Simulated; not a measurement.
# Ag2Ga2S4, PBE: a self-consistent calculation at fixed positions

Program: an electronic-structure code (development build), plane waves with its own PAW datasets. The cell is a crystal's, with a point defect. It was generated, and needn't be a real material.

## Input

Lengths are in Å, energies in eV and positions fractional. Keys for the starting density, mixing and convergence are left out.

```yaml
crystal:
  lattice:
    - [0.097423, 5.773723, 0.077224]
    - [5.977209, 0.097423, -0.064265]
    - [3.094807, 2.866489, -5.20804]
  atoms:
    - { symbol: Ag, position: [0.980545, 0.995016, 0.01036] }
    - { symbol: Ag, position: [0.751576, 0.235901, 0.544864] }
    - { symbol: Ga, position: [0.564534, 0.487326, 0.012256] }
    - { symbol: S, position: [0.212201, 0.727463, 0.551861] }
    - { symbol: S, position: [0.349663, 0.411147, 0.728464] }
    - { symbol: Ga, position: [0.559238, 0.093649, 0.267521] }
    - { symbol: S, position: [0.86433, 0.843404, 0.742654] }
    - { symbol: S, position: [0.204383, 0.66562, 0.219323] }
kpoints:
  mp_grid: { grid: [4, 4, 4], shift: [0.0, 0.5, 0.5] }
magnetization:
  spin_polarized: false
scf:
  occupations: { method: fermi_dirac }
  lower_state_search: "off"
hamiltonian:
  pseudopotentials: { kind: paw }
  xc: pbe
basis:
  ecutwfc: 420
```

## Result

- Free energy: -26352.8765 eV per cell, -3294.1096 eV per atom (its zero depends on the PAW datasets)
- Energy extrapolated to zero smearing: -26352.8225 eV per cell
- Valence electrons: 88
- k-points at the start of the run: 32
- Spin: not polarised

Electrons near each atom are the smooth valence density's integral over a sphere (radii in Å: Ag 1.40, Ga 1.40, S 1.32). The spheres may overlap, only waves up to 11 Å⁻¹ are summed, and the values aren't ionic charges.

| Atom | Electrons |
|---|---|
| Ag 1 | 18.04 |
| Ag 2 | 18.03 |
| Ga 3 | 12.31 |
| S 4 | 5.57 |
| S 5 | 5.40 |
| Ga 6 | 12.20 |
| S 7 | 5.57 |
| S 8 | 5.24 |

Long-wave Fourier components of the smooth valence density, as its integral over the cell times exp(-iG·r), in electrons:

| h k l | d, Å | Re | Im |
|---|---|---|---|
| 0 1 1 | 5.234 | 2.75 | 4.39 |
| 0 0 1 | 5.212 | 6.45 | -2.69 |
| 0 1 0 | 5.133 | 11.7 | -13.2 |
| 1 0 0 | 5.107 | -1.71 | 17.8 |
| 1 0 1 | 4.991 | 3.73 | 3.28 |
| 1 1 1 | 4.221 | 11.2 | 1.54 |
| 1 -1 0 | 4.082 | -1.08 | -2.58 |
| 1 1 0 | 3.287 | 34.3 | 17.1 |
| 1 1 2 | 3.274 | 40.5 | -28.3 |
| 1 -1 -1 | 3.269 | 39.5 | -15.5 |
| 1 -1 1 | 3.161 | 33.7 | 7.18 |
| 0 1 2 | 3.033 | -4.73 | -5.11 |
| 1 0 -1 | 3.013 | 6.14 | -13.3 |
| 0 2 1 | 2.987 | 20.7 | -2.67 |

This state isn't known to be the ground state.
